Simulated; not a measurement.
# Ba4Mg8, a composed functional: a self-consistent calculation at fixed positions

Program: an electronic-structure code (development build), plane waves with its own PAW datasets. The cell is a known structure type with other elements put in, at an estimated volume, with no exact symmetry. It was generated, and needn't be a real material.

## Input

Lengths are in Å, energies in eV and positions fractional. Keys for the starting density, mixing and convergence are left out.

```yaml
crystal:
  lattice:
    - [3.25678586, 5.60947248, 0.11685696]
    - [-3.21892336, 5.58761178, 0.13469592]
    - [-0.02835605, 0.23085426, 10.21984944]
  atoms:
    - { symbol: Ba, position: [0.33742, 0.337978, 0.061331] }
    - { symbol: Ba, position: [0.665004, 0.671657, 0.557597] }
    - { symbol: Ba, position: [0.337895, 0.331792, 0.439643] }
    - { symbol: Ba, position: [0.664319, 0.672878, 0.947287] }
    - { symbol: Mg, position: [0.005859, 0.001743, 0.001454] }
    - { symbol: Mg, position: [0.995023, 0.002012, 0.500043] }
    - { symbol: Mg, position: [0.84149, 0.847082, 0.253936] }
    - { symbol: Mg, position: [0.162954, 0.666622, 0.751867] }
    - { symbol: Mg, position: [0.339656, 0.82928, 0.256374] }
    - { symbol: Mg, position: [0.151587, 0.17373, 0.748325] }
    - { symbol: Mg, position: [0.836386, 0.32357, 0.243742] }
    - { symbol: Mg, position: [0.684039, 0.155686, 0.752189] }
kpoints:
  mp_grid: { grid: [3, 3, 2], shift: [0.0, 0.0, 0.5] }
magnetization:
  spin_polarized: false
scf:
  occupations: { method: fermi_dirac }
  lower_state_search: "off"
hamiltonian:
  pseudopotentials: { kind: paw }
  xc: { exchange: { pbe: 0.2, slater: 0.8 }, correlation: pbesol }
basis:
  ecutwfc: 420
```

## Result

- Free energy: -38278.8974 eV per cell, -3189.9081 eV per atom (its zero depends on the PAW datasets)
- Energy extrapolated to zero smearing: -38278.7512 eV per cell
- Valence electrons: 120
- k-points at the start of the run: 9
- Spin: not polarised

Electrons near each atom are the smooth valence density's integral over a sphere (radii in Å: Ba 1.40, Mg 1.40). The spheres may overlap, only waves up to 11 Å⁻¹ are summed, and the values aren't ionic charges.

| Atom | Electrons |
|---|---|
| Ba 1 | 7.39 |
| Ba 2 | 7.38 |
| Ba 3 | 7.39 |
| Ba 4 | 7.38 |
| Mg 5 | 8.90 |
| Mg 6 | 8.90 |
| Mg 7 | 8.89 |
| Mg 8 | 8.87 |
| Mg 9 | 8.88 |
| Mg 10 | 8.87 |
| Mg 11 | 8.88 |
| Mg 12 | 8.87 |

Long-wave Fourier components of the smooth valence density, as its integral over the cell times exp(-iG·r), in electrons:

| h k l | d, Å | Re | Im |
|---|---|---|---|
| 0 0 1 | 10.212 | -0.03 | -0.67 |
| 1 0 0 | 5.622 | 13.9 | 0.91 |
| 1 1 0 | 5.594 | 14.5 | 0.53 |
| 0 1 0 | 5.588 | 13.9 | -0.33 |
| 0 0 2 | 5.106 | -14.7 | 0.17 |
| 1 1 1 | 5.002 | -5.48 | -1.31 |
| 1 0 1 | 4.962 | 6.02 | 1.64 |
| 0 1 1 | 4.960 | 5.49 | -0.90 |
| 1 0 -1 | 4.888 | -5.74 | -1.71 |
| 0 1 -1 | 4.846 | -6.86 | -0.06 |
| 1 1 -1 | 4.816 | 6.36 | 0.42 |
| 1 1 2 | 3.859 | -1.92 | -0.80 |
| 0 1 2 | 3.822 | -1.52 | 1.62 |
| 1 0 2 | 3.813 | -0.67 | -0.91 |

This state isn't known to be the ground state.
